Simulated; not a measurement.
# Er2IrTeO6, PBE: a self-consistent calculation at fixed positions

Program: an electronic-structure code (development build), plane waves with its own PAW datasets. The cell is a known structure type with other elements put in, at an estimated volume. It was generated, and needn't be a real material.

## Input

Lengths are in Å, energies in eV and positions fractional. Keys for the starting density, mixing and convergence are left out.

```yaml
crystal:
  lattice:
    - [2.62782992, 4.55153234, 0.0]
    - [-2.62782992, 4.55153234, 0.0]
    - [0.0, -3.03435423, 5.02667643]
  symmetry: { detect: false, time_reversal: true }
  atoms:
    - { symbol: Er, position: [0.30167, 0.30167, 0.90501], spin: 3.0 }
    - { symbol: Er, position: [0.03233, 0.03233, 0.09699], spin: 3.0 }
    - { symbol: Ir, position: [0.50701, 0.50701, 0.52103], spin: 1.0 }
    - { symbol: Te, position: [0.82695, 0.82695, 0.48085] }
    - { symbol: O, position: [0.873, 0.617, 0.725] }
    - { symbol: O, position: [0.235, 0.873, 0.725] }
    - { symbol: O, position: [0.617, 0.235, 0.725] }
    - { symbol: O, position: [0.103, 0.455, 0.275] }
    - { symbol: O, position: [0.717, 0.103, 0.275] }
    - { symbol: O, position: [0.455, 0.717, 0.275] }
kpoints:
  mp_grid: { grid: [4, 4, 4], shift: [0.0, 0.0, 0.5] }
magnetization:
  spin_polarized: true
scf:
  occupations: { method: fermi_dirac, width: 0.0324 }
  lower_state_search: standard
hamiltonian:
  pseudopotentials: { kind: paw }
  xc: pbe
basis:
  ecutwfc: 420
```

## Result

- Free energy: -46493.7993 eV per cell, -4649.3799 eV per atom (its zero depends on the PAW datasets)
- Energy extrapolated to zero smearing: -46493.7698 eV per cell
- Valence electrons: 113
- k-points at the start of the run: 32
- Spin: collinear
- Total spin moment of the cell: about 5.0 μB

Electrons near each atom are the smooth valence density's integral over a sphere (radii in Å: Er 1.40, Ir 1.40, Te 1.40, O 0.95). The spheres may overlap, only waves up to 11 Å⁻¹ are summed, and the values aren't ionic charges. The spin moments are the program's own, from other spheres that don't overlap.

| Atom | Electrons | Spin moment, μB |
|---|---|---|
| Er 1 | 20.33 | 2.44 |
| Er 2 | 20.38 | 2.41 |
| Ir 3 | 16.73 | 0.01 |
| Te 4 | 14.88 | 0.01 |
| O 5 | 5.84 | 0.01 |
| O 6 | 5.84 | 0.01 |
| O 7 | 5.84 | 0.01 |
| O 8 | 5.83 | 0.01 |
| O 9 | 5.83 | 0.01 |
| O 10 | 5.83 | 0.01 |

Long-wave Fourier components of the smooth valence density, as its integral over the cell times exp(-iG·r), in electrons:

| h k l | d, Å | Re | Im |
|---|---|---|---|
| 0 0 1 | 5.027 | -0.83 | 0.11 |
| 0 1 0 | 4.357 | 2.54 | -6.55 |
| 1 0 0 | 4.357 | 2.54 | -6.55 |
| 1 1 -1 | 4.357 | 2.54 | 6.55 |
| 0 1 -1 | 3.897 | 9.52 | -14.1 |
| 1 0 -1 | 3.897 | 9.52 | -14.1 |
| 1 1 0 | 3.897 | 9.52 | 14.1 |
| 0 1 1 | 2.903 | 18.8 | -32.7 |
| 1 0 1 | 2.903 | 18.8 | -32.7 |
| 1 1 -2 | 2.903 | 18.8 | 32.7 |
| 1 -1 0 | 2.628 | 31.7 | 0.07 |
| 1 2 -1 | 2.628 | 31.7 | 0.07 |
| 2 1 -1 | 2.628 | 31.7 | -0.07 |
| 0 1 -2 | 2.514 | -7.95 | 13.1 |

This state isn't known to be the ground state. An open f shell has many self-consistent states, and a run often ends in a higher one.
